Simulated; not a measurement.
# Si6Li6Pt18, r2SCAN: a self-consistent calculation at fixed positions

Program: an electronic-structure code (development build), plane waves with its own PAW datasets. The cell is a crystal's, with a point defect. It was generated, and needn't be a real material.

## Input

Lengths are in Å, energies in eV and positions fractional. Keys for the starting density, mixing and convergence are left out.

```yaml
crystal:
  lattice:
    - [4.783146, 8.288314, -0.046315]
    - [-4.821269, 8.294297, 2.876247]
    - [-0.031005, -0.014155, 5.74167]
  atoms:
    - { symbol: Si, position: [0.001582, 0.012013, 0.237158] }
    - { symbol: Si, position: [0.99212, 0.006257, 0.747739] }
    - { symbol: Si, position: [0.346463, 0.334611, 0.318001] }
    - { symbol: Si, position: [0.343977, 0.318275, 0.848229] }
    - { symbol: Li, position: [0.662222, 0.674773, 0.15802] }
    - { symbol: Si, position: [0.666012, 0.663753, 0.645981] }
    - { symbol: Pt, position: [0.506368, 0.321936, 0.084943] }
    - { symbol: Pt, position: [0.505976, 0.32563, 0.581158] }
    - { symbol: Pt, position: [0.31102, 0.181463, 0.138272] }
    - { symbol: Pt, position: [0.30812, 0.180818, 0.638891] }
    - { symbol: Pt, position: [0.144997, 0.519192, 0.484194] }
    - { symbol: Pt, position: [0.161909, 0.513211, 0.951094] }
    - { symbol: Pt, position: [0.827509, 0.695721, 0.40305] }
    - { symbol: Pt, position: [0.838181, 0.670813, 0.89558] }
    - { symbol: Pt, position: [0.48756, 0.836525, 0.349282] }
    - { symbol: Pt, position: [0.491532, 0.817949, 0.830487] }
    - { symbol: Pt, position: [0.658116, 0.509792, 0.959637] }
    - { symbol: Pt, position: [0.667922, 0.47531, 0.530239] }
    - { symbol: Li, position: [0.330501, 0.667704, 0.160244] }
    - { symbol: Li, position: [0.31989, 0.679713, 0.698178] }
    - { symbol: Li, position: [0.666884, 0.999014, 0.004341] }
    - { symbol: Si, position: [0.66126, 0.98176, 0.482395] }
    - { symbol: Li, position: [0.99095, 0.3418, 0.321823] }
    - { symbol: Li, position: [0.002932, 0.308284, 0.850273] }
    - { symbol: Pt, position: [0.808465, 0.182341, 0.39332] }
    - { symbol: Pt, position: [0.842709, 0.167696, 0.923879] }
    - { symbol: Pt, position: [0.186276, 0.986683, 0.017605] }
    - { symbol: Pt, position: [0.19258, 0.985335, 0.500321] }
    - { symbol: Pt, position: [0.010554, 0.790604, 0.085075] }
    - { symbol: Pt, position: [0.992847, 0.834319, 0.58153] }
kpoints:
  mp_grid: { grid: [2, 2, 4], shift: [0.5, 0.0, 0.5] }
magnetization:
  spin_polarized: false
scf:
  occupations: { method: cold, width: 0.1775 }
  lower_state_search: "off"
hamiltonian:
  pseudopotentials: { kind: paw }
  xc: r2scan
basis:
  ecutwfc: 500
```

## Result

- Free energy: -230731.8209 eV per cell, -7691.0607 eV per atom (its zero depends on the PAW datasets)
- Energy extrapolated to zero smearing: -230731.8260 eV per cell
- Valence electrons: 366
- k-points at the start of the run: 8
- Spin: not polarised

Electrons near each atom are the smooth valence density's integral over a sphere (radii in Å: Si 1.40, Li 1.40, Pt 1.40). The spheres may overlap, only waves up to 11 Å⁻¹ are summed, and the values aren't ionic charges.

| Atom | Electrons |
|---|---|
| Si 1 | 5.68 |
| Si 2 | 5.11 |
| Si 3 | 5.92 |
| Si 4 | 6.50 |
| Li 5 | 4.95 |
| Si 6 | 6.56 |
| Pt 7 | 17.59 |
| Pt 8 | 17.45 |
| Pt 9 | 17.54 |
| Pt 10 | 17.31 |
| Pt 11 | 17.18 |
| Pt 12 | 17.36 |
| Pt 13 | 17.26 |
| Pt 14 | 17.19 |
| Pt 15 | 17.30 |
| Pt 16 | 17.26 |
| Pt 17 | 17.38 |
| Pt 18 | 17.23 |
| Li 19 | 2.63 |
| Li 20 | 2.71 |
| Li 21 | 2.60 |
| Si 22 | 2.89 |
| Li 23 | 2.51 |
| Li 24 | 2.71 |
| Pt 25 | 17.25 |
| Pt 26 | 17.57 |
| Pt 27 | 17.33 |
| Pt 28 | 17.26 |
| Pt 29 | 17.15 |
| Pt 30 | 17.31 |

Long-wave Fourier components of the smooth valence density, as its integral over the cell times exp(-iG·r), in electrons:

| h k l | d, Å | Re | Im |
|---|---|---|---|
| 0 1 0 | 8.312 | -2.62 | 4.84 |
| 1 1 0 | 8.295 | -0.03 | 2.95 |
| 1 0 0 | 8.292 | -0.10 | -3.44 |
| 0 1 1 | 5.438 | -7.55 | -12.3 |
| 0 0 1 | 5.415 | -0.51 | 6.16 |
| 1 0 -1 | 4.944 | 5.48 | -1.53 |
| 1 1 1 | 4.902 | 6.87 | -0.38 |
| 1 2 0 | 4.796 | 39.8 | -72.0 |
| 1 -1 0 | 4.794 | 39.1 | -68.7 |
| 2 1 0 | 4.785 | 26.8 | 76.2 |
| 1 -1 -1 | 4.260 | 2.06 | -2.54 |
| 1 1 -1 | 4.239 | -4.71 | -2.11 |
| 1 2 1 | 4.234 | -4.96 | 4.15 |
| 1 0 1 | 4.211 | 1.04 | -4.56 |

This state isn't known to be the ground state.
